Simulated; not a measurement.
# Fe, PBE: a self-consistent calculation at fixed positions

Program: an electronic-structure code (development build), plane waves with its own PAW datasets. The system is an isolated atom, molecule or cluster in a periodic box.

## Input

Lengths are in Å, energies in eV and positions fractional. Keys for the starting density, mixing and convergence are left out.

```yaml
crystal:
  lattice:
    - [9.123189, 0.0, 0.0]
    - [0.0, 7.213254, 0.0]
    - [0.0, 0.0, 7.232035]
  atoms:
    - { symbol: Fe, position: [0.051545, 0.6913, 0.783535] }
kpoints:
  mp_grid: { grid: [1, 1, 1], shift: [0.0, 0.0, 0.0] }
magnetization:
  spin_polarized: false
scf:
  occupations: { method: fermi_dirac }
  lower_state_search: "off"
hamiltonian:
  pseudopotentials: { kind: paw }
  xc: pbe
basis:
  ecutwfc: 420
```

## Result

- Free energy: -4473.0722 eV per cell, -4473.0722 eV per atom (its zero depends on the PAW datasets)
- Energy extrapolated to zero smearing: -4472.6912 eV per cell
- Valence electrons: 16
- k-points at the start of the run: 1
- Spin: not polarised

Electrons near each atom are the smooth valence density's integral over a sphere (radii in Å: Fe 1.40). The spheres may overlap, only waves up to 11 Å⁻¹ are summed, and the values aren't ionic charges.

| Atom | Electrons |
|---|---|
| Fe 1 | 14.77 |

Long-wave Fourier components of the smooth valence density, as its integral over the cell times exp(-iG·r), in electrons:

| h k l | d, Å | Re | Im |
|---|---|---|---|
| 1 0 0 | 9.123 | 14.5 | -4.85 |
| 0 0 1 | 7.232 | 3.10 | 14.5 |
| 0 1 0 | 7.213 | -5.34 | 13.8 |
| 1 0 1 | 5.667 | 7.26 | 12.3 |
| 1 0 -1 | 5.667 | -1.61 | -14.1 |
| 1 1 0 | 5.658 | -0.64 | 14.2 |
| 1 -1 0 | 5.658 | -9.09 | -10.9 |
| 0 1 1 | 5.107 | -13.7 | -2.19 |
| 0 1 -1 | 5.107 | 11.6 | 7.61 |
| 2 0 0 | 4.562 | 10.8 | -8.16 |
| 1 1 1 | 4.456 | -13.2 | 2.21 |
| 1 1 -1 | 4.456 | 13.0 | 3.39 |
| 1 -1 1 | 4.456 | 8.30 | -10.5 |
| 1 -1 -1 | 4.456 | -11.9 | 6.21 |

This state isn't known to be the ground state.
